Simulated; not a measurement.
# PbCsBr3, r2SCAN0: a self-consistent calculation at fixed positions

Program: an electronic-structure code (development build), plane waves with its own PAW datasets. The cell is strained, with displaced atoms. It was generated, and needn't be a real material.

## Input

Lengths are in Å, energies in eV and positions fractional. Keys for the starting density, mixing and convergence are left out.

```yaml
crystal:
  lattice:
    - [5.643863, -0.068005, 0.099161]
    - [-0.068005, 5.633244, 0.004117]
    - [0.099161, 0.004117, 5.764778]
  atoms:
    - { symbol: Pb, position: [0.467814, 0.472326, 0.523396] }
    - { symbol: Cs, position: [0.033197, 0.033385, 0.004804] }
    - { symbol: Br, position: [0.999948, 0.510361, 0.524659] }
    - { symbol: Br, position: [0.497511, 0.949201, 0.517659] }
    - { symbol: Br, position: [0.512649, 0.50033, 0.981792] }
kpoints:
  mp_grid: { grid: [2, 2, 2], shift: [0, 0, 0] }
magnetization:
  spin_polarized: false
scf:
  occupations: { method: fermi_dirac }
hamiltonian:
  pseudopotentials: { kind: paw }
  xc: r2scan0
basis:
  ecutwfc: 500
```

## Result

The hybrid ran on the mesh above. Its free energy and density were then corrected to a 3×3×3 mesh, by adding the change that an r2SCAN run showed between the two meshes.

- Free energy: -25988.4506 eV per cell, -5197.6901 eV per atom (its zero depends on the PAW datasets)
- Valence electrons: 44
- k-points at the start of the run: 8
- Spin: not polarised

Electrons near each atom are the smooth valence density's integral over a sphere (radii in Å: Pb 1.40, Cs 1.40, Br 1.40). The spheres may overlap, only waves up to 11 Å⁻¹ are summed, and the values aren't ionic charges.

| Atom | Electrons |
|---|---|
| Pb 1 | 12.00 |
| Cs 2 | 6.67 |
| Br 3 | 6.17 |
| Br 4 | 6.16 |
| Br 5 | 6.16 |

Long-wave Fourier components of the smooth valence density, as its integral over the cell times exp(-iG·r), in electrons:

| h k l | d, Å | Re | Im |
|---|---|---|---|
| 0 0 1 | 5.762 | -10.4 | 3.58 |
| 1 0 0 | 5.640 | -10.4 | -3.19 |
| 0 1 0 | 5.632 | -10.8 | -1.15 |
| 1 0 1 | 4.103 | 9.77 | -0.48 |
| 1 -1 0 | 4.034 | 9.95 | 0.93 |
| 0 1 1 | 4.032 | 9.63 | -3.16 |
| 0 1 -1 | 4.024 | 9.61 | 1.23 |
| 1 0 -1 | 3.962 | 9.12 | 3.06 |
| 1 1 0 | 3.938 | 8.80 | 0.12 |
| 1 -1 1 | 3.342 | 5.52 | -0.70 |
| 1 1 1 | 3.291 | 5.24 | -3.27 |
| 1 -1 -1 | 3.269 | 5.37 | -1.81 |
| 1 1 -1 | 3.213 | 5.57 | -4.20 |
| 0 0 2 | 2.881 | 17.4 | -2.95 |

This state isn't known to be the ground state.
